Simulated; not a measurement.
# K2F6RhNa, r2SCAN: a self-consistent calculation at fixed positions

Program: an electronic-structure code (development build), plane waves with its own PAW datasets. The cell matches entry 1539957 of the Crystallography Open Database, at 1.025 times its volume per atom.

## Input

Lengths are in Å, energies in eV and positions fractional. Keys for the starting density, mixing and convergence are left out.

```yaml
crystal:
  lattice:
    - [0.0, 4.215054, 4.215054]
    - [4.215054, 0.0, 4.215054]
    - [4.215054, 4.215054, 0.0]
  atoms:
    - { symbol: K, position: [0.25, 0.25, 0.25] }
    - { symbol: K, position: [0.75, 0.75, 0.75] }
    - { symbol: F, position: [0.762, 0.238, 0.238] }
    - { symbol: F, position: [0.238, 0.762, 0.238] }
    - { symbol: F, position: [0.238, 0.762, 0.762] }
    - { symbol: F, position: [0.762, 0.238, 0.762] }
    - { symbol: F, position: [0.238, 0.238, 0.762] }
    - { symbol: F, position: [0.762, 0.762, 0.238] }
    - { symbol: Rh, position: [0.0, 0.0, 0.0] }
    - { symbol: Na, position: [0.5, 0.5, 0.5] }
kpoints:
  mp_grid: { grid: [4, 4, 4], shift: [0.0, 0.0, 0.0] }
magnetization:
  spin_polarized: false
scf:
  occupations: { method: methfessel_paxton, width: 0.063 }
  lower_state_search: "off"
hamiltonian:
  pseudopotentials: { kind: paw }
  xc: r2scan
basis:
  ecutwfc: 500
```

## Result

- Free energy: -15856.4073 eV per cell, -1585.6407 eV per atom (its zero depends on the PAW datasets)
- Energy extrapolated to zero smearing: -15856.4073 eV per cell
- Valence electrons: 86
- k-points at the start of the run: 8
- Spin: not polarised

Electrons near each atom are the smooth valence density's integral over a sphere (radii in Å: K 1.40, F 0.96, Rh 1.40, Na 1.40). The spheres may overlap, only waves up to 11 Å⁻¹ are summed, and the values aren't ionic charges.

| Atom | Electrons |
|---|---|
| K 1 | 7.79 |
| K 2 | 7.79 |
| F 3 | 6.73 |
| F 4 | 6.73 |
| F 5 | 6.73 |
| F 6 | 6.73 |
| F 7 | 6.73 |
| F 8 | 6.73 |
| Rh 9 | 16.46 |
| Na 10 | 8.54 |

Long-wave Fourier components of the smooth valence density, as its integral over the cell times exp(-iG·r), in electrons:

| h k l | d, Å | Re | Im |
|---|---|---|---|
| 0 0 1 | 4.867 | 8.93 | 0.00 |
| 0 1 0 | 4.867 | 8.93 | 0.00 |
| 1 0 0 | 4.867 | 8.93 | 0.00 |
| 1 1 1 | 4.867 | 8.93 | 0.00 |
| 0 1 1 | 4.215 | 20.3 | 0.00 |
| 1 0 1 | 4.215 | 20.3 | 0.00 |
| 1 1 0 | 4.215 | 20.3 | 0.00 |
| 0 1 -1 | 2.981 | 16.4 | 0.00 |
| 1 0 -1 | 2.981 | 16.4 | 0.00 |
| 1 1 2 | 2.981 | 16.4 | 0.00 |
| 1 2 1 | 2.981 | 16.4 | 0.00 |
| 1 -1 0 | 2.981 | 16.4 | 0.00 |
| 2 1 1 | 2.981 | 16.4 | 0.00 |
| 0 1 2 | 2.542 | 2.13 | 0.00 |

This state isn't known to be the ground state.
